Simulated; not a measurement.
# NaWO3, r2SCAN: a self-consistent calculation at fixed positions

Program: an electronic-structure code (development build), plane waves with its own PAW datasets. The cell matches entry 4124869 of the Crystallography Open Database, at 1.026 times its volume per atom.

## Input

Lengths are in Å, energies in eV and positions fractional. Keys for the starting density, mixing and convergence are left out.

```yaml
crystal:
  lattice:
    - [3.893304, 0.0, 0.0]
    - [0.0, 3.893304, 0.0]
    - [0.0, 0.0, 3.893304]
  atoms:
    - { symbol: Na, position: [0.0, 0.0, 0.0] }
    - { symbol: W, position: [0.5, 0.5, 0.5] }
    - { symbol: O, position: [0.5, 0.5, 0.0] }
    - { symbol: O, position: [0.0, 0.5, 0.5] }
    - { symbol: O, position: [0.5, 0.0, 0.5] }
kpoints:
  mp_grid: { grid: [5, 5, 5], shift: [0.0, 0.0, 0.0] }
magnetization:
  spin_polarized: false
scf:
  occupations: { method: gaussian, width: 0.0217 }
  lower_state_search: "off"
hamiltonian:
  pseudopotentials: { kind: paw }
  xc: r2scan
basis:
  ecutwfc: 500
```

## Result

- Free energy: -13595.2088 eV per cell, -2719.0418 eV per atom (its zero depends on the PAW datasets)
- Energy extrapolated to zero smearing: -13595.2083 eV per cell
- Valence electrons: 41
- k-points at the start of the run: 10
- Spin: not polarised

Electrons near each atom are the smooth valence density's integral over a sphere (radii in Å: Na 1.40, W 1.40, O 0.95). The spheres may overlap, only waves up to 11 Å⁻¹ are summed, and the values aren't ionic charges.

| Atom | Electrons |
|---|---|
| Na 1 | 8.22 |
| W 2 | 13.28 |
| O 3 | 5.83 |
| O 4 | 5.83 |
| O 5 | 5.83 |

Long-wave Fourier components of the smooth valence density, as its integral over the cell times exp(-iG·r), in electrons:

| h k l | d, Å | Re | Im |
|---|---|---|---|
| 0 0 1 | 3.893 | -6.88 | 0.00 |
| 0 1 0 | 3.893 | -6.88 | 0.00 |
| 1 0 0 | 3.893 | -6.88 | 0.00 |
| 0 1 1 | 2.753 | 8.61 | 0.00 |
| 0 1 -1 | 2.753 | 8.61 | 0.00 |
| 1 0 1 | 2.753 | 8.61 | 0.00 |
| 1 0 -1 | 2.753 | 8.61 | 0.00 |
| 1 1 0 | 2.753 | 8.61 | 0.00 |
| 1 -1 0 | 2.753 | 8.61 | 0.00 |
| 1 1 1 | 2.248 | 11.5 | 0.00 |
| 1 1 -1 | 2.248 | 11.5 | 0.00 |
| 1 -1 1 | 2.248 | 11.5 | 0.00 |
| 1 -1 -1 | 2.248 | 11.5 | 0.00 |
| 0 0 2 | 1.947 | 17.8 | 0.00 |

This state isn't known to be the ground state.
